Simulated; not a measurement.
# Ba3Ti2O8, r2SCAN: a self-consistent calculation at fixed positions

Program: an electronic-structure code (development build), plane waves with its own PAW datasets. The cell is a known structure type with other elements put in, at an estimated volume. It was generated, and needn't be a real material.

## Input

Lengths are in Å, energies in eV and positions fractional. Keys for the starting density, mixing and convergence are left out.

```yaml
crystal:
  lattice:
    - [2.94201204, 5.09569795, 0.0]
    - [-2.94201204, 5.09569795, 0.0]
    - [0.0, -3.39713197, 7.22156285]
  atoms:
    - { symbol: Ba, position: [0.0, 0.0, 0.0] }
    - { symbol: Ba, position: [0.2053, 0.2053, 0.6159] }
    - { symbol: Ba, position: [0.7947, 0.7947, 0.3841] }
    - { symbol: Ti, position: [0.4076, 0.4076, 0.2228] }
    - { symbol: Ti, position: [0.5924, 0.5924, 0.7772] }
    - { symbol: O, position: [0.328, 0.328, 0.984] }
    - { symbol: O, position: [0.672, 0.672, 0.016] }
    - { symbol: O, position: [0.7264, 0.2398, 0.6926] }
    - { symbol: O, position: [0.7264, 0.7264, 0.6926] }
    - { symbol: O, position: [0.2398, 0.7264, 0.6926] }
    - { symbol: O, position: [0.2736, 0.7602, 0.3074] }
    - { symbol: O, position: [0.7602, 0.2736, 0.3074] }
    - { symbol: O, position: [0.2736, 0.2736, 0.3074] }
kpoints:
  mp_grid: { grid: [4, 4, 3], shift: [0.0, 0.0, 0.5] }
magnetization:
  spin_polarized: false
scf:
  occupations: { method: fermi_dirac }
  lower_state_search: "off"
hamiltonian:
  pseudopotentials: { kind: paw }
  xc: r2scan
basis:
  ecutwfc: 500
```

## Result

- Free energy: -27466.7275 eV per cell, -2112.8252 eV per atom (its zero depends on the PAW datasets)
- Energy extrapolated to zero smearing: -27466.5005 eV per cell
- Valence electrons: 102
- k-points at the start of the run: 17
- Spin: not polarised

Electrons near each atom are the smooth valence density's integral over a sphere (radii in Å: Ba 1.40, Ti 1.40, O 0.95). The spheres may overlap, only waves up to 11 Å⁻¹ are summed, and the values aren't ionic charges.

| Atom | Electrons |
|---|---|
| Ba 1 | 7.30 |
| Ba 2 | 7.35 |
| Ba 3 | 7.35 |
| Ti 4 | 13.34 |
| Ti 5 | 13.34 |
| O 6 | 5.68 |
| O 7 | 5.68 |
| O 8 | 5.69 |
| O 9 | 5.69 |
| O 10 | 5.69 |
| O 11 | 5.69 |
| O 12 | 5.69 |
| O 13 | 5.69 |

Long-wave Fourier components of the smooth valence density, as its integral over the cell times exp(-iG·r), in electrons:

| h k l | d, Å | Re | Im |
|---|---|---|---|
| 0 0 1 | 7.222 | -1.10 | 0.00 |
| 0 1 0 | 4.960 | -13.8 | 0.00 |
| 1 0 0 | 4.960 | -13.8 | 0.00 |
| 1 1 -1 | 4.960 | -13.8 | 0.00 |
| 0 1 -1 | 4.611 | 8.05 | 0.00 |
| 1 0 -1 | 4.611 | 8.05 | 0.00 |
| 1 1 0 | 4.611 | 8.05 | 0.00 |
| 0 1 1 | 3.711 | -14.9 | 0.00 |
| 1 0 1 | 3.711 | -14.9 | 0.00 |
| 1 1 -2 | 3.711 | -14.9 | 0.00 |
| 0 0 2 | 3.611 | -22.7 | 0.00 |
| 1 1 1 | 3.301 | 16.3 | 0.00 |
| 0 1 -2 | 3.301 | 16.3 | 0.00 |
| 1 0 -2 | 3.301 | 16.3 | 0.00 |

This state isn't known to be the ground state.
